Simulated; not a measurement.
# Si2S2Co2, PBE +U: a self-consistent calculation at fixed positions

Program: an electronic-structure code (development build), plane waves with its own PAW datasets. The cell is a known structure type with other elements put in, at an estimated volume. It was generated, and needn't be a real material.

## Input

Lengths are in Å, energies in eV and positions fractional. Keys for the starting density, mixing and convergence are left out.

```yaml
crystal:
  lattice:
    - [3.409466, 0.0, 0.0]
    - [0.0, 3.409466, 0.0]
    - [0.0, 0.0, 7.750532]
  atoms:
    - { symbol: Si, position: [0.0, 0.0, 0.0] }
    - { symbol: Si, position: [0.5, 0.5, 0.0] }
    - { symbol: S, position: [0.0, 0.5, 0.622] }
    - { symbol: S, position: [0.5, 0.0, 0.378] }
    - { symbol: Co, position: [0.0, 0.5, 0.271] }
    - { symbol: Co, position: [0.5, 0.0, 0.729] }
kpoints:
  mp_grid: { grid: [5, 5, 3], shift: [0.5, 0.5, 0.0] }
magnetization:
  spin_polarized: true
scf:
  occupations: { method: fermi_dirac }
hamiltonian:
  pseudopotentials: { kind: paw }
  xc: pbe
  hubbard:
    projectors: all-electron-ortho-atomic
    sites: [{ species: Co, l: d, u_eff: 3.81 }]
    double_counting: amf
basis:
  ecutwfc: 420
```

## Result

- Free energy: -13328.3437 eV per cell, -2221.3906 eV per atom (its zero depends on the PAW datasets)
- Energy extrapolated to zero smearing: -13328.2773 eV per cell
- Valence electrons: 54
- k-points at the start of the run: 38 (the crystal's symmetry wasn't imposed)
- Spin: collinear, with every site's spin moment under 0.01 μB

Electrons near each atom are the smooth valence density's integral over a sphere (radii in Å: Si 1.40, S 1.32, Co 1.39). The spheres may overlap, only waves up to 11 Å⁻¹ are summed, and the values aren't ionic charges.

| Atom | Electrons |
|---|---|
| Si 1 | 3.60 |
| Si 2 | 3.60 |
| S 3 | 5.23 |
| S 4 | 5.23 |
| Co 5 | 16.31 |
| Co 6 | 16.31 |

Long-wave Fourier components of the smooth valence density, as its integral over the cell times exp(-iG·r), in electrons:

| h k l | d, Å | Re | Im |
|---|---|---|---|
| 0 0 1 | 7.750 | -5.30 | 0.00 |
| 0 0 2 | 3.875 | -23.0 | 0.00 |
| 0 1 1 | 3.121 | 0.00 | 21.5 |
| 0 1 -1 | 3.121 | 0.00 | -21.5 |
| 1 0 1 | 3.121 | 0.00 | -21.5 |
| 1 0 -1 | 3.121 | 0.00 | 21.5 |
| 0 0 3 | 2.583 | 12.7 | 0.00 |
| 0 1 2 | 2.560 | 0.00 | -2.17 |
| 0 1 -2 | 2.560 | 0.00 | 2.17 |
| 1 0 2 | 2.560 | 0.00 | 2.17 |
| 1 0 -2 | 2.560 | 0.00 | -2.17 |
| 1 1 0 | 2.411 | -24.4 | 0.00 |
| 1 -1 0 | 2.411 | -24.4 | 0.00 |
| 1 1 1 | 2.302 | 5.31 | 0.00 |

This state isn't known to be the ground state.
